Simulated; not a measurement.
# F8Rb4As2Li2, a composed functional: a self-consistent calculation at fixed positions

Program: an electronic-structure code (development build), plane waves with its own PAW datasets. The cell is a known structure type with other elements put in, at an estimated volume. It was generated, and needn't be a real material.

## Input

Lengths are in Å, energies in eV and positions fractional. Keys for the starting density, mixing and convergence are left out.

```yaml
crystal:
  lattice:
    - [5.934338, 0.0, 0.0]
    - [2.967169, -6.086577, 0.0]
    - [0.0, 0.0, -8.156233]
  atoms:
    - { symbol: F, position: [0.3648, 0.2704, 0.3687] }
    - { symbol: F, position: [0.6352, 0.7296, 0.8687] }
    - { symbol: Rb, position: [0.3953, 0.2094, 0.0] }
    - { symbol: Rb, position: [0.6047, 0.7906, 0.5] }
    - { symbol: F, position: [0.1687, 0.6626, 0.5136] }
    - { symbol: F, position: [0.8313, 0.3374, 0.0136] }
    - { symbol: As, position: [0.3031, 0.3938, 0.5543] }
    - { symbol: As, position: [0.6969, 0.6062, 0.0543] }
    - { symbol: Li, position: [0.7932, 0.4136, 0.7661] }
    - { symbol: Li, position: [0.2068, 0.5864, 0.2661] }
    - { symbol: F, position: [0.1039, 0.3212, 0.6587] }
    - { symbol: F, position: [0.8961, 0.6788, 0.1587] }
    - { symbol: F, position: [0.5749, 0.3212, 0.6587] }
    - { symbol: F, position: [0.4251, 0.6788, 0.1587] }
    - { symbol: Rb, position: [0.9357, 0.1286, 0.3484] }
    - { symbol: Rb, position: [0.0643, 0.8714, 0.8484] }
kpoints:
  mp_grid: { grid: [4, 3, 3], shift: [0.5, 0.0, 0.5] }
magnetization:
  spin_polarized: false
scf:
  occupations: { method: gaussian, width: 0.2205 }
  lower_state_search: "off"
hamiltonian:
  pseudopotentials: { kind: paw }
  xc: { exchange: r2scan, correlation: pbe }
basis:
  ecutwfc: 500
```

## Result

- Free energy: -29718.3681 eV per cell, -1857.3980 eV per atom (its zero depends on the PAW datasets)
- Energy extrapolated to zero smearing: -29718.3194 eV per cell
- Valence electrons: 128
- k-points at the start of the run: 12
- Spin: not polarised

Electrons near each atom are the smooth valence density's integral over a sphere (radii in Å: F 0.96, Rb 1.40, As 1.40, Li 1.40). The spheres may overlap, only waves up to 11 Å⁻¹ are summed, and the values aren't ionic charges.

| Atom | Electrons |
|---|---|
| F 1 | 6.88 |
| F 2 | 6.88 |
| Rb 3 | 7.50 |
| Rb 4 | 7.50 |
| F 5 | 6.90 |
| F 6 | 6.90 |
| As 7 | 17.11 |
| As 8 | 17.11 |
| Li 9 | 3.42 |
| Li 10 | 3.42 |
| F 11 | 6.89 |
| F 12 | 6.89 |
| F 13 | 6.89 |
| F 14 | 6.89 |
| Rb 15 | 7.50 |
| Rb 16 | 7.50 |

Long-wave Fourier components of the smooth valence density, as its integral over the cell times exp(-iG·r), in electrons:

| h k l | d, Å | Re | Im |
|---|---|---|---|
| 0 1 0 | 6.087 | -31.7 | 0.00 |
| 1 0 0 | 5.334 | -8.86 | 0.00 |
| 1 1 0 | 5.334 | -8.86 | 0.00 |
| 0 1 1 | 4.878 | 9.13 | 17.6 |
| 0 1 -1 | 4.878 | -9.13 | 17.6 |
| 1 0 1 | 4.464 | 3.07 | 29.9 |
| 1 0 -1 | 4.464 | -3.07 | 29.9 |
| 1 1 1 | 4.464 | -3.07 | -29.9 |
| 1 1 -1 | 4.464 | 3.07 | -29.9 |
| 0 0 2 | 4.078 | 22.3 | -15.2 |
| 0 1 2 | 3.388 | -11.1 | 24.4 |
| 0 1 -2 | 3.388 | -11.1 | -24.4 |
| 1 2 0 | 3.350 | 21.9 | 0.00 |
| 1 -1 0 | 3.350 | 21.9 | 0.00 |

This state isn't known to be the ground state.
